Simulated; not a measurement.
# Br4NiK2, PBE: a self-consistent calculation at fixed positions

Program: an electronic-structure code (development build), plane waves with its own PAW datasets. The cell is a known structure type with other elements put in, then strained and with its atoms displaced. It was generated, and needn't be a real material.

## Input

Lengths are in Å, energies in eV and positions fractional. Keys for the starting density, mixing and convergence are left out.

```yaml
crystal:
  lattice:
    - [7.215974, -0.025251, -0.033253]
    - [-0.025251, 7.242868, 0.065041]
    - [-0.01934, 0.037827, 4.199878]
  atoms:
    - { symbol: Br, position: [0.241901, 0.227693, 0.000671] }
    - { symbol: Br, position: [0.769197, 0.226477, 0.002632] }
    - { symbol: Br, position: [0.76758, 0.761985, 0.997456] }
    - { symbol: Br, position: [0.234276, 0.766198, 0.996554] }
    - { symbol: Ni, position: [0.998648, 0.001411, 0.994811] }
    - { symbol: K, position: [0.49941, 0.002116, 0.515668] }
    - { symbol: K, position: [0.992327, 0.499056, 0.50587] }
kpoints:
  mp_grid: { grid: [3, 3, 4], shift: [0.5, 0.5, 0.5] }
magnetization:
  spin_polarized: false
scf:
  occupations: { method: fermi_dirac }
  lower_state_search: "off"
hamiltonian:
  pseudopotentials: { kind: paw }
  xc: pbe
basis:
  ecutwfc: 420
```

## Result

- Free energy: -20055.8417 eV per cell, -2865.1202 eV per atom (its zero depends on the PAW datasets)
- Energy extrapolated to zero smearing: -20055.8082 eV per cell
- Valence electrons: 64
- k-points at the start of the run: 18
- Spin: not polarised

Electrons near each atom are the smooth valence density's integral over a sphere (radii in Å: Br 1.40, Ni 1.38, K 1.40). The spheres may overlap, only waves up to 11 Å⁻¹ are summed, and the values aren't ionic charges.

| Atom | Electrons |
|---|---|
| Br 1 | 6.11 |
| Br 2 | 6.14 |
| Br 3 | 6.11 |
| Br 4 | 6.11 |
| Ni 5 | 17.54 |
| K 6 | 7.84 |
| K 7 | 7.84 |

Long-wave Fourier components of the smooth valence density, as its integral over the cell times exp(-iG·r), in electrons:

| h k l | d, Å | Re | Im |
|---|---|---|---|
| 0 1 0 | 7.242 | 19.8 | -0.21 |
| 1 0 0 | 7.216 | 19.3 | 0.43 |
| 1 -1 0 | 5.129 | 2.24 | -0.43 |
| 1 1 0 | 5.094 | 2.17 | -0.22 |
| 0 0 1 | 4.199 | 20.5 | 1.45 |
| 0 1 1 | 3.661 | 16.3 | 0.87 |
| 1 0 -1 | 3.644 | 16.0 | -0.28 |
| 0 2 0 | 3.621 | 11.4 | -1.19 |
| 1 0 1 | 3.615 | 16.1 | -0.04 |
| 2 0 0 | 3.608 | 11.2 | 1.48 |
| 0 1 -1 | 3.605 | 16.6 | -0.80 |
| 1 -1 -1 | 3.280 | 25.0 | 0.64 |
| 1 1 1 | 3.250 | 24.8 | 0.00 |
| 1 -2 0 | 3.245 | 12.6 | 0.45 |

This state isn't known to be the ground state.
